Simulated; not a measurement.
# Ba2CaMoH6, PBE0: a self-consistent calculation at fixed positions

Program: an electronic-structure code (development build), plane waves with its own PAW datasets. The cell is a known structure type with other elements put in, then strained and with its atoms displaced. It was generated, and needn't be a real material.

## Input

Lengths are in Å, energies in eV and positions fractional. Keys for the starting density, mixing and convergence are left out.

```yaml
crystal:
  lattice:
    - [-0.007029, 4.176398, 4.18097]
    - [4.194934, -0.014104, 4.188045]
    - [4.189824, 4.178364, -0.008995]
  atoms:
    - { symbol: Ba, position: [0.253868, 0.258138, 0.255486] }
    - { symbol: Ba, position: [0.738464, 0.767937, 0.752376] }
    - { symbol: Ca, position: [0.013411, 0.027592, 0.988957] }
    - { symbol: Mo, position: [0.501585, 0.503569, 0.500892] }
    - { symbol: H, position: [0.728123, 0.321555, 0.233206] }
    - { symbol: H, position: [0.248229, 0.767476, 0.285576] }
    - { symbol: H, position: [0.29613, 0.709952, 0.73543] }
    - { symbol: H, position: [0.71263, 0.251072, 0.723637] }
    - { symbol: H, position: [0.294109, 0.290195, 0.718845] }
    - { symbol: H, position: [0.748498, 0.723478, 0.271239] }
kpoints:
  mp_grid: { grid: [2, 2, 2], shift: [0, 0, 0] }
magnetization:
  spin_polarized: false
scf:
  occupations: { method: cold, width: 0.159 }
hamiltonian:
  pseudopotentials: { kind: paw }
  xc: pbe0
basis:
  ecutwfc: 420
```

## Result

The hybrid ran on the mesh above. Its free energy and density were then corrected to a 4×4×4 mesh, by adding the change that a PBE run showed between the two meshes.

- Free energy: -18780.6181 eV per cell, -1878.0618 eV per atom (its zero depends on the PAW datasets)
- Valence electrons: 50
- k-points at the start of the run: 8
- Spin: not polarised

Electrons near each atom are the smooth valence density's integral over a sphere (radii in Å: Ba 1.40, Ca 1.40, Mo 1.40, H 0.66). The spheres may overlap, only waves up to 11 Å⁻¹ are summed, and the values aren't ionic charges.

| Atom | Electrons |
|---|---|
| Ba 1 | 7.38 |
| Ba 2 | 7.38 |
| Ca 3 | 8.43 |
| Mo 4 | 12.77 |
| H 5 | 0.67 |
| H 6 | 0.66 |
| H 7 | 0.67 |
| H 8 | 0.68 |
| H 9 | 0.70 |
| H 10 | 0.65 |

Long-wave Fourier components of the smooth valence density, as its integral over the cell times exp(-iG·r), in electrons:

| h k l | d, Å | Re | Im |
|---|---|---|---|
| 0 1 0 | 4.848 | -4.27 | -1.02 |
| 0 0 1 | 4.840 | -4.40 | 0.59 |
| 1 0 0 | 4.837 | -5.09 | -0.49 |
| 1 1 1 | 4.826 | -4.61 | -0.99 |
| 0 1 1 | 4.196 | 8.06 | -0.02 |
| 1 1 0 | 4.189 | 7.84 | -1.34 |
| 1 0 1 | 4.184 | 8.04 | -0.58 |
| 1 -1 0 | 2.967 | 18.4 | 0.85 |
| 0 1 -1 | 2.966 | 18.1 | -1.89 |
| 1 0 -1 | 2.965 | 18.3 | 0.17 |
| 1 2 1 | 2.964 | 17.9 | -3.03 |
| 1 1 2 | 2.959 | 18.3 | -1.92 |
| 2 1 1 | 2.955 | 18.2 | -2.26 |
| 0 2 1 | 2.532 | -0.91 | -1.08 |

This state isn't known to be the ground state.
